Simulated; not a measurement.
# Cu2FeSnS3Te, a composed functional: a self-consistent calculation at fixed positions

Program: an electronic-structure code (development build), plane waves with its own PAW datasets. The cell is a crystal's, with a point defect. It was generated, and needn't be a real material.

## Input

Lengths are in Å, energies in eV and positions fractional. Keys for the starting density, mixing and convergence are left out.

```yaml
crystal:
  lattice:
    - [0.016273, 5.662702, 0.024231]
    - [5.674855, 0.016273, 0.01933]
    - [2.826541, 2.815642, -5.509199]
  atoms:
    - { symbol: Cu, position: [0.741946, 0.260374, 0.494212] }
    - { symbol: Cu, position: [0.244394, 0.736245, 0.502437] }
    - { symbol: Fe, position: [0.989816, 0.994113, 0.004989] }
    - { symbol: Sn, position: [0.501287, 0.501768, 0.993454] }
    - { symbol: S, position: [0.623474, 0.624205, 0.269241] }
    - { symbol: Te, position: [0.375861, 0.889869, 0.728711] }
    - { symbol: S, position: [0.115795, 0.119327, 0.255596] }
    - { symbol: S, position: [0.88217, 0.372258, 0.740688] }
kpoints:
  mp_grid: { grid: [4, 4, 3], shift: [0.0, 0.5, 0.5] }
magnetization:
  spin_polarized: false
scf:
  occupations: { method: fermi_dirac, width: 0.0381 }
  lower_state_search: "off"
hamiltonian:
  pseudopotentials: { kind: paw }
  xc: { exchange: { slater: 0.59, b88: 0.41 }, correlation: vwn5 }
total_charge: -2
basis:
  ecutwfc: 420
```

## Result

- Free energy: -33212.5468 eV per cell, -4151.5684 eV per atom (its zero depends on the PAW datasets)
- Energy extrapolated to zero smearing: -33212.5193 eV per cell
- Valence electrons: 104
- k-points at the start of the run: 24
- Spin: not polarised

Electrons near each atom are the smooth valence density's integral over a sphere (radii in Å: Cu 1.40, Fe 1.40, Sn 1.40, S 1.32, Te 1.40). The spheres may overlap, only waves up to 11 Å⁻¹ are summed, and the values aren't ionic charges.

| Atom | Electrons |
|---|---|
| Cu 1 | 18.77 |
| Cu 2 | 18.75 |
| Fe 3 | 15.67 |
| Sn 4 | 12.53 |
| S 5 | 5.48 |
| Te 6 | 14.57 |
| S 7 | 5.45 |
| S 8 | 5.48 |

Long-wave Fourier components of the smooth valence density, as its integral over the cell times exp(-iG·r), in electrons:

| h k l | d, Å | Re | Im |
|---|---|---|---|
| 0 0 1 | 5.531 | -11.7 | 8.21 |
| 0 1 0 | 5.063 | 7.30 | 5.73 |
| 1 0 0 | 5.058 | -3.05 | -4.94 |
| 0 1 1 | 5.035 | -1.06 | 5.23 |
| 1 0 1 | 5.023 | 11.5 | -5.05 |
| 1 1 1 | 4.020 | -1.46 | -0.24 |
| 1 -1 0 | 3.997 | -16.9 | -1.36 |
| 1 1 0 | 3.269 | 50.1 | -16.5 |
| 1 -1 -1 | 3.241 | 51.0 | 20.0 |
| 1 -1 1 | 3.238 | 52.4 | -17.2 |
| 1 1 2 | 3.235 | 49.3 | 22.0 |
| 1 0 -1 | 3.102 | -1.16 | 6.96 |
| 0 1 -1 | 3.102 | 9.74 | -5.04 |
| 0 1 2 | 3.082 | -1.59 | -6.89 |

This state isn't known to be the ground state.
